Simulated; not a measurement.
# Sc4Sn8, r2SCAN: a self-consistent calculation at fixed positions

Program: an electronic-structure code (development build), plane waves with its own PAW datasets. The cell is strained, with displaced atoms. It was generated, and needn't be a real material.

## Input

Lengths are in Å, energies in eV and positions fractional. Keys for the starting density, mixing and convergence are left out.

```yaml
crystal:
  lattice:
    - [0.006559, 4.316587, -0.031373]
    - [4.222486, 0.006559, 0.01866]
    - [2.046109, 2.276598, -15.681216]
  atoms:
    - { symbol: Sc, position: [0.426137, 0.208965, 0.594028] }
    - { symbol: Sc, position: [0.192006, 0.435326, 0.109398] }
    - { symbol: Sc, position: [0.603462, 0.82077, 0.401029] }
    - { symbol: Sc, position: [0.73586, 0.54713, 0.905218] }
    - { symbol: Sn, position: [0.235353, 0.007586, 0.947396] }
    - { symbol: Sn, position: [0.072295, 0.248514, 0.420272] }
    - { symbol: Sn, position: [0.748769, 0.982461, 0.061671] }
    - { symbol: Sn, position: [0.980377, 0.698787, 0.564078] }
    - { symbol: Sn, position: [0.648132, 0.303917, 0.254751] }
    - { symbol: Sn, position: [0.357731, 0.694899, 0.764793] }
    - { symbol: Sn, position: [0.893263, 0.097555, 0.765685] }
    - { symbol: Sn, position: [0.142185, 0.932359, 0.246314] }
kpoints:
  mp_grid: { grid: [4, 4, 2], shift: [0.5, 0.5, 0.0] }
magnetization:
  spin_polarized: false
scf:
  occupations: { method: fermi_dirac }
  lower_state_search: "off"
hamiltonian:
  pseudopotentials: { kind: paw }
  xc: r2scan
basis:
  ecutwfc: 500
```

## Result

- Free energy: -56874.8426 eV per cell, -4739.5702 eV per atom (its zero depends on the PAW datasets)
- Energy extrapolated to zero smearing: -56874.7486 eV per cell
- Valence electrons: 156
- k-points at the start of the run: 16
- Spin: not polarised

Electrons near each atom are the smooth valence density's integral over a sphere (radii in Å: Sc 1.40, Sn 1.40). The spheres may overlap, only waves up to 11 Å⁻¹ are summed, and the values aren't ionic charges.

| Atom | Electrons |
|---|---|
| Sc 1 | 9.36 |
| Sc 2 | 9.48 |
| Sc 3 | 9.50 |
| Sc 4 | 9.49 |
| Sn 5 | 12.43 |
| Sn 6 | 12.34 |
| Sn 7 | 12.43 |
| Sn 8 | 12.31 |
| Sn 9 | 12.43 |
| Sn 10 | 12.35 |
| Sn 11 | 12.35 |
| Sn 12 | 12.44 |

Long-wave Fourier components of the smooth valence density, as the integral over the cell of the density times exp(-iG·r), in electrons:

| h k l | d, Å | Re | Im |
|---|---|---|---|
| 0 0 1 | 15.673 | 3.08 | -3.11 |
| 0 0 2 | 7.837 | -3.01 | 5.16 |
| 0 0 3 | 5.224 | -2.07 | 0.27 |
| 1 0 1 | 4.284 | -1.56 | 0.70 |
| 1 0 0 | 4.268 | 11.1 | -2.82 |
| 0 1 0 | 4.189 | 18.8 | -2.88 |
| 0 1 1 | 4.180 | -5.71 | -2.11 |
| 1 0 2 | 4.010 | 1.54 | -1.39 |
| 1 0 -1 | 3.969 | -5.57 | 3.10 |
| 0 1 -1 | 3.927 | 18.2 | 4.63 |
| 0 0 4 | 3.918 | 12.0 | -7.24 |
| 0 1 2 | 3.903 | -1.83 | 6.21 |
| 1 0 3 | 3.580 | -4.78 | -1.48 |
| 1 0 -2 | 3.531 | 10.1 | 2.62 |

This state isn't known to be the ground state.
